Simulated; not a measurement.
# Li4C4N4, a composed functional: a self-consistent calculation at fixed positions

Program: an electronic-structure code (development build), plane waves with its own PAW datasets. The cell matches entry 9008984 of the Crystallography Open Database, at 0.976 times its volume per atom.

## Input

Lengths are in Å, energies in eV and positions fractional. Keys for the starting density, mixing and convergence are left out.

```yaml
crystal:
  lattice:
    - [6.466976, 0.0, 0.0]
    - [0.0, 8.659003, 0.0]
    - [0.0, 0.0, 3.699666]
  atoms:
    - { symbol: Li, position: [0.471, 0.374, 0.25] }
    - { symbol: Li, position: [0.529, 0.626, 0.75] }
    - { symbol: Li, position: [0.971, 0.126, 0.75] }
    - { symbol: Li, position: [0.029, 0.874, 0.25] }
    - { symbol: C, position: [0.261, 0.19, 0.25] }
    - { symbol: C, position: [0.739, 0.81, 0.75] }
    - { symbol: C, position: [0.761, 0.31, 0.75] }
    - { symbol: C, position: [0.239, 0.69, 0.25] }
    - { symbol: "N", position: [0.142, 0.094, 0.25] }
    - { symbol: "N", position: [0.858, 0.906, 0.75] }
    - { symbol: "N", position: [0.642, 0.406, 0.75] }
    - { symbol: "N", position: [0.358, 0.594, 0.25] }
kpoints:
  mp_grid: { grid: [3, 2, 5], shift: [0.0, 0.5, 0.5] }
magnetization:
  spin_polarized: false
scf:
  occupations: { method: fermi_dirac }
  lower_state_search: "off"
hamiltonian:
  pseudopotentials: { kind: paw }
  xc: { exchange: r2scan, correlation: pbesol }
basis:
  ecutwfc: 500
```

## Result

- Free energy: -3379.9678 eV per cell, -281.6640 eV per atom (its zero depends on the PAW datasets)
- Energy extrapolated to zero smearing: -3379.9678 eV per cell
- Valence electrons: 48
- k-points at the start of the run: 6
- Spin: not polarised

Electrons near each atom are the smooth valence density's integral over a sphere (radii in Å: Li 1.40, C 1.06, N 1.02). The spheres may overlap, only waves up to 11 Å⁻¹ are summed, and the values aren't ionic charges.

| Atom | Electrons |
|---|---|
| Li 1 | 3.05 |
| Li 2 | 3.05 |
| Li 3 | 3.05 |
| Li 4 | 3.05 |
| C 5 | 4.66 |
| C 6 | 4.66 |
| C 7 | 4.66 |
| C 8 | 4.66 |
| N 9 | 5.48 |
| N 10 | 5.48 |
| N 11 | 5.48 |
| N 12 | 5.48 |

Long-wave Fourier components of the smooth valence density, as its integral over the cell times exp(-iG·r), in electrons:

| h k l | d, Å | Re | Im |
|---|---|---|---|
| 1 1 0 | 5.181 | 15.5 | 0.00 |
| 1 -1 0 | 5.181 | 15.5 | 0.00 |
| 0 2 0 | 4.330 | -2.67 | 0.00 |
| 1 2 0 | 3.598 | -16.8 | 0.00 |
| 1 -2 0 | 3.598 | 16.8 | 0.00 |
| 2 0 0 | 3.233 | -5.40 | 0.00 |
| 1 0 1 | 3.211 | -22.6 | 0.00 |
| 1 0 -1 | 3.211 | 22.6 | 0.00 |
| 2 1 0 | 3.029 | -3.98 | 0.00 |
| 2 -1 0 | 3.029 | 3.98 | 0.00 |
| 1 1 1 | 3.011 | 1.14 | 0.00 |
| 1 1 -1 | 3.011 | -1.14 | 0.00 |
| 1 -1 1 | 3.011 | -1.14 | 0.00 |
| 1 -1 -1 | 3.011 | 1.14 | 0.00 |

This state isn't known to be the ground state.
